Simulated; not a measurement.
# EuV3, a composed functional: a self-consistent calculation at fixed positions

Program: an electronic-structure code (development build), plane waves with its own PAW datasets. The cell is a known structure type with other elements put in, at an estimated volume. It was generated, and needn't be a real material.

## Input

Lengths are in Å, energies in eV and positions fractional. Keys for the starting density, mixing and convergence are left out.

```yaml
crystal:
  lattice:
    - [4.10201228, 0.0, 0.0]
    - [0.0, 4.10201228, 0.0]
    - [0.0, 0.0, 4.10201228]
  atoms:
    - { symbol: Eu, position: [0.0, 0.0, 0.0] }
    - { symbol: V, position: [0.0, 0.5, 0.5] }
    - { symbol: V, position: [0.5, 0.0, 0.5] }
    - { symbol: V, position: [0.5, 0.5, 0.0] }
kpoints:
  mp_grid: { grid: [5, 5, 5], shift: [0.0, 0.0, 0.0] }
magnetization:
  spin_polarized: false
scf:
  occupations: { method: fermi_dirac, width: 0.073 }
hamiltonian:
  pseudopotentials: { kind: paw }
  xc: { exchange: r2scan, correlation: pbe }
basis:
  ecutwfc: 500
```

## Result

- Free energy: -17519.0593 eV per cell, -4379.7648 eV per atom (its zero depends on the PAW datasets)
- Energy extrapolated to zero smearing: -17518.9900 eV per cell
- Valence electrons: 56
- k-points at the start of the run: 63 (the crystal's symmetry wasn't imposed)
- Spin: not polarised

Electrons near each atom are the smooth valence density's integral over a sphere (radii in Å: Eu 1.40, V 1.40). The spheres may overlap, only waves up to 11 Å⁻¹ are summed, and the values aren't ionic charges.

| Atom | Electrons |
|---|---|
| Eu 1 | 15.14 |
| V 2 | 12.09 |
| V 3 | 12.09 |
| V 4 | 12.09 |

Long-wave Fourier components of the smooth valence density, as its integral over the cell times exp(-iG·r), in electrons:

| h k l | d, Å | Re | Im |
|---|---|---|---|
| 0 0 1 | 4.102 | 2.10 | 0.00 |
| 0 1 0 | 4.102 | 2.10 | 0.00 |
| 1 0 0 | 4.102 | 2.10 | 0.00 |
| 0 1 1 | 2.901 | 1.19 | 0.00 |
| 0 1 -1 | 2.901 | 1.19 | 0.00 |
| 1 0 1 | 2.901 | 1.19 | 0.00 |
| 1 0 -1 | 2.901 | 1.19 | 0.00 |
| 1 1 0 | 2.901 | 1.19 | 0.00 |
| 1 -1 0 | 2.901 | 1.19 | 0.00 |
| 1 1 1 | 2.368 | 27.6 | 0.00 |
| 1 1 -1 | 2.368 | 27.6 | 0.00 |
| 1 -1 1 | 2.368 | 27.6 | 0.00 |
| 1 -1 -1 | 2.368 | 27.6 | 0.00 |
| 0 0 2 | 2.051 | 23.4 | 0.00 |

This state isn't known to be the ground state.
